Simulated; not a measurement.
# Te8Nb4Ni4, PBE +U: a self-consistent calculation at fixed positions

Program: an electronic-structure code (development build), plane waves with its own PAW datasets. The cell is a known structure type with other elements put in, then strained and with its atoms displaced. It was generated, and needn't be a real material.

## Input

Lengths are in Å, energies in eV and positions fractional. Keys for the starting density, mixing and convergence are left out.

```yaml
crystal:
  lattice:
    - [7.331029, -0.002021, 0.031245]
    - [-0.001751, 6.384453, -0.018759]
    - [-0.292915, -0.023668, 8.006093]
  atoms:
    - { symbol: Te, position: [0.337645, 0.246834, 0.25589] }
    - { symbol: Te, position: [0.683939, 0.791352, 0.21762] }
    - { symbol: Te, position: [0.690609, 0.766721, 0.744017] }
    - { symbol: Te, position: [0.314637, 0.274212, 0.74845] }
    - { symbol: Te, position: [0.221873, 0.757437, 0.989579] }
    - { symbol: Te, position: [0.764958, 0.256509, 0.526954] }
    - { symbol: Te, position: [0.746708, 0.231237, 0.024977] }
    - { symbol: Te, position: [0.24615, 0.762879, 0.483452] }
    - { symbol: Nb, position: [0.017484, 0.502093, 0.190297] }
    - { symbol: Nb, position: [0.975202, 0.014401, 0.310772] }
    - { symbol: Nb, position: [0.983441, 0.472255, 0.813201] }
    - { symbol: Nb, position: [0.032019, 0.969941, 0.69432] }
    - { symbol: Ni, position: [0.104996, 0.359866, 0.462737] }
    - { symbol: Ni, position: [0.89327, 0.877543, 0.980295] }
    - { symbol: Ni, position: [0.886518, 0.673493, 0.499242] }
    - { symbol: Ni, position: [0.124987, 0.149403, 0.008206] }
kpoints:
  mp_grid: { grid: [3, 3, 3], shift: [0.0, 0.5, 0.0] }
magnetization:
  spin_polarized: false
scf:
  occupations: { method: gaussian, width: 0.2828 }
  lower_state_search: "off"
hamiltonian:
  pseudopotentials: { kind: paw }
  xc: pbe
  hubbard: { projectors: atomic, sites: [{ species: Ni, l: d, u_eff: 3.04 }] }
basis:
  ecutwfc: 420
```

## Result

- Free energy: -97408.7725 eV per cell, -6088.0483 eV per atom (its zero depends on the PAW datasets)
- Energy extrapolated to zero smearing: -97408.6013 eV per cell
- Valence electrons: 252
- k-points at the start of the run: 14
- Spin: not polarised

Electrons near each atom are the smooth valence density's integral over a sphere (radii in Å: Te 1.40, Nb 1.40, Ni 1.38). The spheres may overlap, only waves up to 11 Å⁻¹ are summed, and the values aren't ionic charges.

| Atom | Electrons |
|---|---|
| Te 1 | 14.14 |
| Te 2 | 14.18 |
| Te 3 | 14.20 |
| Te 4 | 14.14 |
| Te 5 | 14.22 |
| Te 6 | 14.11 |
| Te 7 | 14.13 |
| Te 8 | 14.13 |
| Nb 9 | 11.25 |
| Nb 10 | 11.30 |
| Nb 11 | 11.20 |
| Nb 12 | 11.32 |
| Ni 13 | 17.91 |
| Ni 14 | 18.13 |
| Ni 15 | 17.81 |
| Ni 16 | 17.88 |

Eigenvalues of the Hubbard occupation matrices (for one spin):

- Ni 13 3d: 0.88 0.89 0.93 0.94 0.95
- Ni 14 3d: 0.88 0.91 0.93 0.94 0.95
- Ni 15 3d: 0.88 0.91 0.92 0.94 0.96
- Ni 16 3d: 0.88 0.90 0.92 0.93 0.96

Long-wave Fourier components of the smooth valence density, as its integral over the cell times exp(-iG·r), in electrons:

| h k l | d, Å | Re | Im |
|---|---|---|---|
| 0 0 1 | 8.007 | 2.55 | -2.86 |
| 1 0 0 | 7.327 | 76.9 | -0.11 |
| 0 1 0 | 6.384 | 9.51 | -0.95 |
| 1 0 -1 | 5.495 | 2.71 | 0.07 |
| 1 0 1 | 5.321 | -3.29 | 0.77 |
| 0 1 -1 | 5.006 | 31.9 | -1.36 |
| 0 1 1 | 4.978 | 20.2 | -3.18 |
| 1 -1 0 | 4.815 | 28.0 | 3.09 |
| 1 1 0 | 4.812 | -26.6 | 10.2 |
| 1 1 -1 | 4.172 | 12.2 | -2.66 |
| 1 -1 -1 | 4.157 | 7.85 | -1.72 |
| 1 -1 1 | 4.096 | 23.5 | 6.68 |
| 1 1 1 | 4.078 | 15.9 | 5.82 |
| 0 0 2 | 4.004 | 32.7 | 1.67 |

This state isn't known to be the ground state.
